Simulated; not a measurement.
# Pb2Tl4Zr2S8, r2SCAN: a self-consistent calculation at fixed positions

Program: an electronic-structure code (development build), plane waves with its own PAW datasets. The cell is a known structure type with other elements put in, at an estimated volume. It was generated, and needn't be a real material.

## Input

Lengths are in Å, energies in eV and positions fractional. Keys for the starting density, mixing and convergence are left out.

```yaml
crystal:
  lattice:
    - [0.0, 8.286031, 0.0]
    - [7.778791, -4.143015, 0.0]
    - [2.235769, 0.0, -6.487989]
  atoms:
    - { symbol: Pb, position: [0.6229, 0.0, 0.75] }
    - { symbol: Pb, position: [0.3771, 0.0, 0.25] }
    - { symbol: Tl, position: [0.62243, 0.49646, 0.77034] }
    - { symbol: Tl, position: [0.12597, 0.50354, 0.72966] }
    - { symbol: Tl, position: [0.37757, 0.50354, 0.22966] }
    - { symbol: Tl, position: [0.87403, 0.49646, 0.27034] }
    - { symbol: Zr, position: [0.1238, 0.0, 0.75] }
    - { symbol: Zr, position: [0.8762, 0.0, 0.25] }
    - { symbol: S, position: [0.20439, 0.19976, 0.99685] }
    - { symbol: S, position: [0.00463, 0.80024, 0.50315] }
    - { symbol: S, position: [0.79561, 0.80024, 0.00315] }
    - { symbol: S, position: [0.99537, 0.19976, 0.49685] }
    - { symbol: S, position: [0.45327, 0.21782, 0.5321] }
    - { symbol: S, position: [0.23545, 0.78218, 0.9679] }
    - { symbol: S, position: [0.54673, 0.78218, 0.4679] }
    - { symbol: S, position: [0.76455, 0.21782, 0.0321] }
kpoints:
  mp_grid: { grid: [3, 3, 3], shift: [0.0, 0.0, 0.0] }
magnetization:
  spin_polarized: false
scf:
  occupations: { method: fermi_dirac }
  lower_state_search: "off"
hamiltonian:
  pseudopotentials: { kind: paw }
  xc: r2scan
basis:
  ecutwfc: 500
```

## Result

- Free energy: -85329.4598 eV per cell, -5333.0912 eV per atom (its zero depends on the PAW datasets)
- Energy extrapolated to zero smearing: -85329.4597 eV per cell
- Valence electrons: 152
- k-points at the start of the run: 10
- Spin: not polarised

Electrons near each atom are the smooth valence density's integral over a sphere (radii in Å: Pb 1.40, Tl 1.40, Zr 1.40, S 1.32). The spheres may overlap, only waves up to 11 Å⁻¹ are summed, and the values aren't ionic charges.

| Atom | Electrons |
|---|---|
| Pb 1 | 11.84 |
| Pb 2 | 11.84 |
| Tl 3 | 11.16 |
| Tl 4 | 11.16 |
| Tl 5 | 11.16 |
| Tl 6 | 11.16 |
| Zr 7 | 9.77 |
| Zr 8 | 9.77 |
| S 9 | 5.34 |
| S 10 | 5.34 |
| S 11 | 5.34 |
| S 12 | 5.34 |
| S 13 | 5.30 |
| S 14 | 5.30 |
| S 15 | 5.30 |
| S 16 | 5.30 |

Long-wave Fourier components of the smooth valence density, as its integral over the cell times exp(-iG·r), in electrons:

| h k l | d, Å | Re | Im |
|---|---|---|---|
| 0 1 0 | 7.354 | 10.2 | 0.00 |
| 1 0 0 | 7.219 | 1.12 | 0.00 |
| 1 -1 0 | 7.219 | 1.12 | 0.00 |
| 1 0 1 | 5.262 | -0.48 | 0.00 |
| 1 -1 -1 | 5.262 | 0.48 | 0.00 |
| 1 0 -1 | 4.482 | -0.86 | 0.00 |
| 1 -1 1 | 4.482 | 0.86 | 0.00 |
| 1 -2 0 | 4.220 | -1.64 | 0.00 |
| 1 1 0 | 4.220 | -1.64 | 0.00 |
| 2 -1 0 | 4.143 | -1.62 | 0.00 |
| 1 1 1 | 4.102 | 0.84 | 0.00 |
| 1 -2 -1 | 4.102 | -0.84 | 0.00 |
| 0 2 0 | 3.677 | 40.6 | 0.00 |
| 2 0 0 | 3.610 | 1.01 | 0.00 |

This state isn't known to be the ground state.
